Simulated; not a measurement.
# CmO2, a composed functional: a self-consistent calculation at fixed positions

Program: an electronic-structure code (development build), plane waves with its own PAW datasets. The cell is strained, with displaced atoms. It was generated, and needn't be a real material.

## Input

Lengths are in Å, energies in eV and positions fractional. Keys for the starting density, mixing and convergence are left out.

```yaml
crystal:
  lattice:
    - [0.01001, 2.712274, 2.698331]
    - [2.69197, 0.025264, 2.683076]
    - [2.712401, 2.71745, 0.004834]
  atoms:
    - { symbol: Cm, position: [0.975606, 0.010364, 0.034441], spin: 7.0 }
    - { symbol: O, position: [0.23455, 0.228523, 0.283831], spin: 0.0 }
    - { symbol: O, position: [0.76183, 0.760513, 0.75053], spin: 0.0 }
kpoints:
  mp_grid: { grid: [6, 6, 6], shift: [0, 0, 0] }
magnetization:
  spin_polarized: true
scf:
  occupations: { method: fermi_dirac, width: 0.0229 }
hamiltonian:
  pseudopotentials: { kind: paw }
  xc:
    exchange: pbe
    correlation: pbe
    exx: { coeff: 0.141, omega: 0.288 }
basis:
  ecutwfc: 420
```

## Result

- Free energy: -17330.5783 eV per cell, -5776.8594 eV per atom (its zero depends on the PAW datasets)
- Energy extrapolated to zero smearing: -17330.5775 eV per cell
- Valence electrons: 30
- k-points at the start of the run: 112
- Spin: collinear
- Total spin moment of the cell: about 6.0 μB

Electrons near each atom are the smooth valence density's integral over a sphere (radii in Å: Cm 1.40, O 0.95). The spheres may overlap, only waves up to 11 Å⁻¹ are summed, and the values aren't ionic charges. The spin moments are the program's own, from other spheres that don't overlap.

| Atom | Electrons | Spin moment, μB |
|---|---|---|
| Cm 1 | 15.44 | 5.80 |
| O 2 | 5.71 | -0.18 |
| O 3 | 5.71 | -0.18 |

Long-wave Fourier components of the smooth valence density, as the integral over the cell of the density times exp(-iG·r), in electrons:

| h k l | d, Å | Re | Im |
|---|---|---|---|
| 1 1 1 | 3.128 | 9.11 | -1.22 |
| 0 0 1 | 3.121 | 8.73 | -2.02 |
| 1 0 0 | 3.113 | 10.6 | 1.51 |
| 0 1 0 | 3.090 | 10.7 | -0.60 |
| 1 0 1 | 2.702 | 0.07 | 0.28 |
| 0 1 1 | 2.697 | -0.27 | -1.74 |
| 1 1 0 | 2.688 | 0.14 | 0.37 |
| 1 1 2 | 1.920 | 10.3 | -2.65 |
| 2 1 1 | 1.913 | 10.5 | -0.16 |
| 1 0 -1 | 1.908 | 10.1 | 2.44 |
| 1 2 1 | 1.900 | 10.3 | -1.09 |
| 0 1 -1 | 1.899 | 10.3 | 1.52 |
| 1 -1 0 | 1.898 | 10.3 | 0.92 |
| 2 1 2 | 1.636 | 3.64 | -0.69 |

This state isn't known to be the ground state. An open f shell has many self-consistent states, and a run often ends in a higher one.
